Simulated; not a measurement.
# PdCd, PBE: a self-consistent calculation at fixed positions

Program: an electronic-structure code (development build), plane waves with its own PAW datasets. The system is an isolated atom, molecule or cluster in a periodic box.

## Input

Lengths are in Å, energies in eV and positions fractional. Keys for the starting density, mixing and convergence are left out.

```yaml
crystal:
  lattice:
    - [11.334657, 0.0, 0.0]
    - [0.0, 10.845526, 0.0]
    - [0.0, 0.0, 9.118654]
  atoms:
    - { symbol: Pd, position: [0.441053, 0.112547, 0.235216] }
    - { symbol: Cd, position: [0.282681, 0.85727, 0.474121] }
kpoints:
  mp_grid: { grid: [1, 1, 1], shift: [0.0, 0.0, 0.0] }
magnetization:
  spin_polarized: false
scf:
  occupations: { method: fermi_dirac }
  lower_state_search: "off"
hamiltonian:
  pseudopotentials: { kind: paw }
  xc: pbe
basis:
  ecutwfc: 420
```

## Result

- Free energy: -15223.0388 eV per cell, -7611.5194 eV per atom (its zero depends on the PAW datasets)
- Energy extrapolated to zero smearing: -15223.0044 eV per cell
- Valence electrons: 38
- k-points at the start of the run: 1
- Spin: not polarised

Electrons near each atom are the smooth valence density's integral over a sphere (radii in Å: Pd 1.40, Cd 1.40). The spheres may overlap, only waves up to 11 Å⁻¹ are summed, and the values aren't ionic charges.

| Atom | Electrons |
|---|---|
| Pd 1 | 16.97 |
| Cd 2 | 18.58 |

Long-wave Fourier components of the smooth valence density, as its integral over the cell times exp(-iG·r), in electrons:

| h k l | d, Å | Re | Im |
|---|---|---|---|
| 1 0 0 | 11.335 | -20.2 | -25.2 |
| 0 1 0 | 10.845 | 25.2 | 3.77 |
| 0 0 1 | 9.119 | -17.2 | -20.1 |
| 1 1 0 | 7.836 | -4.00 | -8.85 |
| 1 -1 0 | 7.836 | -24.6 | -23.2 |
| 1 0 1 | 7.105 | -6.62 | 33.2 |
| 1 0 -1 | 7.105 | 11.2 | 1.22 |
| 0 1 1 | 6.979 | -18.5 | -29.5 |
| 0 1 -1 | 6.979 | -1.79 | -0.74 |
| 1 1 1 | 5.943 | -9.56 | 27.2 |
| 1 1 -1 | 5.943 | -15.6 | 0.80 |
| 1 -1 1 | 5.943 | -0.38 | 16.8 |
| 1 -1 -1 | 5.943 | 30.3 | -3.49 |
| 2 0 0 | 5.667 | -4.47 | 17.7 |

This state isn't known to be the ground state.
